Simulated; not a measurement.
# N2SbU2, HSE06: a self-consistent calculation at fixed positions

Program: an electronic-structure code (development build), plane waves with its own PAW datasets. The cell matches entry 2106248 of the Crystallography Open Database, at 1.025 times its volume per atom.

## Input

Lengths are in Å, energies in eV and positions fractional. Keys for the starting density, mixing and convergence are left out.

```yaml
crystal:
  lattice:
    - [0.0, 3.926071, 0.0]
    - [3.926071, 0.0, 0.0]
    - [1.963036, 1.963036, -6.219834]
  atoms:
    - { symbol: "N", position: [0.25, 0.75, 0.5] }
    - { symbol: "N", position: [0.75, 0.25, 0.5] }
    - { symbol: Sb, position: [0.0, 0.0, 0.0] }
    - { symbol: U, position: [0.344, 0.344, 0.312] }
    - { symbol: U, position: [0.656, 0.656, 0.688] }
kpoints:
  mp_grid: { grid: [3, 3, 2], shift: [0, 0, 0] }
magnetization:
  spin_polarized: false
scf:
  occupations: { method: fermi_dirac }
hamiltonian:
  pseudopotentials: { kind: paw }
  xc: hse06
basis:
  ecutwfc: 420
```

## Result

The hybrid ran on the mesh above. Its free energy and density were then corrected to a 5×5×3 mesh, by adding the change that a PBE run showed between the two meshes.

- Free energy: -35441.5514 eV per cell, -7088.3103 eV per atom (its zero depends on the PAW datasets)
- Valence electrons: 53
- k-points at the start of the run: 8
- Spin: not polarised

Electrons near each atom are the smooth valence density's integral over a sphere (radii in Å: N 1.02, Sb 1.40, U 1.40). The spheres may overlap, only waves up to 11 Å⁻¹ are summed, and the values aren't ionic charges.

| Atom | Electrons |
|---|---|
| N 1 | 5.03 |
| N 2 | 5.03 |
| Sb 3 | 13.20 |
| U 4 | 10.92 |
| U 5 | 10.92 |

Long-wave Fourier components of the smooth valence density, as the integral over the cell of the density times exp(-iG·r), in electrons:

| h k l | d, Å | Re | Im |
|---|---|---|---|
| 0 0 1 | 6.220 | -4.51 | 0.00 |
| 0 1 1 | 3.744 | 2.33 | 0.00 |
| 1 0 1 | 3.744 | 2.33 | 0.00 |
| 0 1 0 | 3.744 | 2.32 | 0.00 |
| 1 0 0 | 3.744 | 2.32 | 0.00 |
| 0 0 2 | 3.110 | 8.35 | 0.00 |
| 0 1 2 | 2.851 | 18.1 | 0.00 |
| 0 1 -1 | 2.851 | 18.1 | 0.00 |
| 1 0 2 | 2.851 | 18.1 | 0.00 |
| 1 0 -1 | 2.851 | 18.1 | 0.00 |
| 1 1 1 | 2.776 | 11.2 | 0.00 |
| 1 -1 0 | 2.776 | 11.2 | 0.00 |
| 1 1 0 | 2.535 | 10.6 | 0.00 |
| 1 1 2 | 2.535 | 10.5 | 0.00 |

A later search on this cell and these settings reached a lower state, so the state above isn't the ground state.
